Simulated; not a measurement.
# Cr2Te2, PBE +U: a self-consistent calculation at fixed positions

Program: an electronic-structure code (development build), plane waves with its own PAW datasets. The cell is a known structure type with other elements put in, at an estimated volume. It was generated, and needn't be a real material.

## Input

Lengths are in Å, energies in eV and positions fractional. Keys for the starting density, mixing and convergence are left out.

```yaml
crystal:
  lattice:
    - [5.76000696, 2.88000348, 2.88000348]
    - [2.88000348, 5.76000696, 2.88000348]
    - [2.88000348, 2.88000348, 5.76000696]
  atoms:
    - { symbol: Cr, position: [0.0, 0.0, 0.0], spin: 4.0 }
    - { symbol: Cr, position: [0.5, 0.5, 0.5], spin: 4.0 }
    - { symbol: Te, position: [0.25, 0.25, 0.25] }
    - { symbol: Te, position: [0.75, 0.75, 0.75] }
kpoints:
  mp_grid: { grid: [5, 5, 5], shift: [0.5, 0.5, 0.5] }
magnetization:
  spin_polarized: true
scf:
  occupations: { method: fermi_dirac, width: 0.0132 }
hamiltonian:
  pseudopotentials: { kind: paw }
  xc: pbe
  hubbard:
    projectors: all-electron-ortho-atomic
    sites: [{ species: Cr, l: d, u_eff: 6.62 }]
basis:
  ecutwfc: 420
```

## Result

- Free energy: -20711.2744 eV per cell, -5177.8186 eV per atom (its zero depends on the PAW datasets)
- Energy extrapolated to zero smearing: -20711.2736 eV per cell
- Valence electrons: 60
- k-points at the start of the run: 19
- Spin: collinear
- Total spin moment of the cell: about 8.0 μB

Electrons near each atom are the smooth valence density's integral over a sphere (radii in Å: Cr 1.40, Te 1.40). The spheres may overlap, only waves up to 11 Å⁻¹ are summed, and the values aren't ionic charges. The spin moments are the program's own, from other spheres that don't overlap.

| Atom | Electrons | Spin moment, μB |
|---|---|---|
| Cr 1 | 13.01 | 4.15 |
| Cr 2 | 13.01 | 4.15 |
| Te 3 | 14.19 | -0.41 |
| Te 4 | 14.19 | -0.41 |

Long-wave Fourier components of the smooth valence density, as its integral over the cell times exp(-iG·r), in electrons:

| h k l | d, Å | Re | Im |
|---|---|---|---|
| 2 2 2 | 3.325 | -0.42 | 0.00 |
| 0 1 1 | 3.325 | -0.41 | 0.00 |
| 1 0 1 | 3.325 | -0.41 | 0.00 |
| 1 1 0 | 3.325 | -0.41 | 0.00 |
| 1 1 2 | 2.880 | 36.4 | 0.00 |
| 1 2 1 | 2.880 | 36.4 | 0.00 |
| 2 1 1 | 2.880 | 36.4 | 0.00 |
| 2 3 3 | 2.037 | 26.0 | 0.00 |
| 3 2 3 | 2.037 | 26.0 | 0.00 |
| 3 3 2 | 2.037 | 26.0 | 0.00 |
| 0 1 -1 | 2.037 | 26.0 | 0.00 |
| 1 0 -1 | 2.037 | 26.0 | 0.00 |
| 1 -1 0 | 2.037 | 26.0 | 0.00 |
| 3 3 4 | 1.737 | 1.71 | 0.00 |

This state isn't known to be the ground state.
